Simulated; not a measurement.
# BaSnAg2S4, a composed functional: a self-consistent calculation at fixed positions

Program: an electronic-structure code (development build), plane waves with its own PAW datasets. The cell is disordered. It was generated, and needn't be a real material.

## Input

Lengths are in Å, energies in eV and positions fractional. Keys for the starting density, mixing and convergence are left out.

```yaml
crystal:
  lattice:
    - [5.035927, -0.06864, -0.400038]
    - [1.490073, 6.371013, -1.514312]
    - [0.59174, 0.082168, 6.136777]
  atoms:
    - { symbol: Ba, position: [0.305908, 0.117988, 0.468576] }
    - { symbol: Sn, position: [0.71015, 0.448255, 0.366655] }
    - { symbol: Ag, position: [0.156792, 0.768778, 0.910918] }
    - { symbol: Ag, position: [0.806769, 0.415595, 0.872662] }
    - { symbol: S, position: [0.698596, 0.086408, 0.040754] }
    - { symbol: S, position: [0.905227, 0.806405, 0.327603] }
    - { symbol: S, position: [0.653242, 0.790739, 0.734891] }
    - { symbol: S, position: [0.308688, 0.395265, 0.053616] }
kpoints:
  mp_grid: { grid: [4, 3, 3], shift: [0.5, 0.5, 0.0] }
magnetization:
  spin_polarized: false
scf:
  occupations: { method: fermi_dirac }
  lower_state_search: "off"
hamiltonian:
  pseudopotentials: { kind: paw }
  xc: { exchange: r2scan, correlation: pbe }
basis:
  ecutwfc: 500
```

## Result

- Free energy: -30833.9747 eV per cell, -3854.2468 eV per atom (its zero depends on the PAW datasets)
- Energy extrapolated to zero smearing: -30833.9309 eV per cell
- Valence electrons: 86
- k-points at the start of the run: 18
- Spin: not polarised

Electrons near each atom are the smooth valence density's integral over a sphere (radii in Å: Ba 1.40, Sn 1.40, Ag 1.40, S 1.32). The spheres may overlap, only waves up to 11 Å⁻¹ are summed, and the values aren't ionic charges.

| Atom | Electrons |
|---|---|
| Ba 1 | 7.33 |
| Sn 2 | 12.04 |
| Ag 3 | 17.89 |
| Ag 4 | 17.93 |
| S 5 | 5.18 |
| S 6 | 5.18 |
| S 7 | 5.23 |
| S 8 | 5.21 |

Long-wave Fourier components of the smooth valence density, as the integral over the cell of the density times exp(-iG·r), in electrons:

| h k l | d, Å | Re | Im |
|---|---|---|---|
| 0 1 0 | 6.410 | -15.3 | 3.53 |
| 0 0 1 | 6.041 | 17.8 | 8.56 |
| 0 1 -1 | 4.913 | 2.00 | 9.38 |
| 1 0 0 | 4.912 | 7.80 | 12.7 |
| 1 1 0 | 4.430 | 12.1 | -9.10 |
| 0 1 1 | 4.015 | -12.7 | 4.52 |
| 1 0 1 | 3.933 | 11.5 | 2.20 |
| 1 1 -1 | 3.720 | 6.97 | 4.74 |
| 1 0 -1 | 3.700 | 8.64 | -9.77 |
| 1 -1 0 | 3.522 | -15.5 | -26.5 |
| 1 1 1 | 3.441 | 19.2 | 10.4 |
| 1 -1 1 | 3.270 | -17.1 | -13.1 |
| 0 2 0 | 3.205 | -2.11 | 19.6 |
| 0 2 -1 | 3.099 | -1.80 | 17.8 |

This state isn't known to be the ground state.
